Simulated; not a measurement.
# Al6Zr2Se, a composed functional: a self-consistent calculation at fixed positions

Program: an electronic-structure code (development build), plane waves with its own PAW datasets. The cell is a crystal's, with a point defect. It was generated, and needn't be a real material.

## Input

Lengths are in Å, energies in eV and positions fractional. Keys for the starting density, mixing and convergence are left out.

```yaml
crystal:
  lattice:
    - [-0.014224, 4.397612, 0.003117]
    - [4.26867, -0.014224, -0.025947]
    - [2.183296, 2.184957, -9.401044]
  atoms:
    - { symbol: Al, position: [0.769624, 0.272302, 0.501287] }
    - { symbol: Al, position: [0.279432, 0.749258, 0.481305] }
    - { symbol: Zr, position: [0.120831, 0.148866, 0.755887] }
    - { symbol: Zr, position: [0.898356, 0.857977, 0.245294] }
    - { symbol: Al, position: [0.488173, 3.0e-06, 0.97756] }
    - { symbol: Al, position: [0.013433, 0.561826, 0.994109] }
    - { symbol: Al, position: [0.394386, 0.358339, 0.258298] }
    - { symbol: Al, position: [0.638397, 0.632632, 0.730556] }
    - { symbol: Se, position: [0.566036, 0.451036, 0.04695] }
kpoints:
  mp_grid: { grid: [4, 4, 2], shift: [0.5, 0.5, 0.0] }
magnetization:
  spin_polarized: false
scf:
  occupations: { method: fermi_dirac }
  lower_state_search: "off"
hamiltonian:
  pseudopotentials: { kind: paw }
  xc: { exchange: r2scan, correlation: pbesol }
basis:
  ecutwfc: 500
```

## Result

- Free energy: -17138.0308 eV per cell, -1904.2256 eV per atom (its zero depends on the PAW datasets)
- Energy extrapolated to zero smearing: -17137.9499 eV per cell
- Valence electrons: 58
- k-points at the start of the run: 16
- Spin: not polarised

Electrons near each atom are the smooth valence density's integral over a sphere (radii in Å: Al 1.40, Zr 1.40, Se 1.40). The spheres may overlap, only waves up to 11 Å⁻¹ are summed, and the values aren't ionic charges.

| Atom | Electrons |
|---|---|
| Al 1 | 1.83 |
| Al 2 | 1.82 |
| Zr 3 | 9.88 |
| Zr 4 | 9.89 |
| Al 5 | 2.45 |
| Al 6 | 2.85 |
| Al 7 | 2.59 |
| Al 8 | 1.89 |
| Se 9 | 16.08 |

Long-wave Fourier components of the smooth valence density, as its integral over the cell times exp(-iG·r), in electrons:

| h k l | d, Å | Re | Im |
|---|---|---|---|
| 0 0 1 | 9.389 | 14.9 | -4.26 |
| 0 0 2 | 4.695 | -3.19 | -6.55 |
| 1 0 0 | 4.283 | -1.33 | 4.41 |
| 1 0 1 | 4.280 | -0.67 | 7.50 |
| 0 1 1 | 4.173 | -1.19 | 0.12 |
| 0 1 0 | 4.151 | -4.31 | -3.63 |
| 1 0 -1 | 3.601 | -19.1 | 1.59 |
| 1 0 2 | 3.596 | -14.9 | 10.5 |
| 0 1 2 | 3.546 | -18.3 | 4.37 |
| 0 1 -1 | 3.507 | -19.0 | -6.43 |
| 0 0 3 | 3.130 | 6.29 | -8.43 |
| 1 -1 0 | 3.073 | 18.9 | -8.21 |
| 1 1 1 | 3.053 | 21.0 | -5.09 |
| 1 -1 -1 | 2.929 | 12.5 | -4.85 |

This state isn't known to be the ground state.
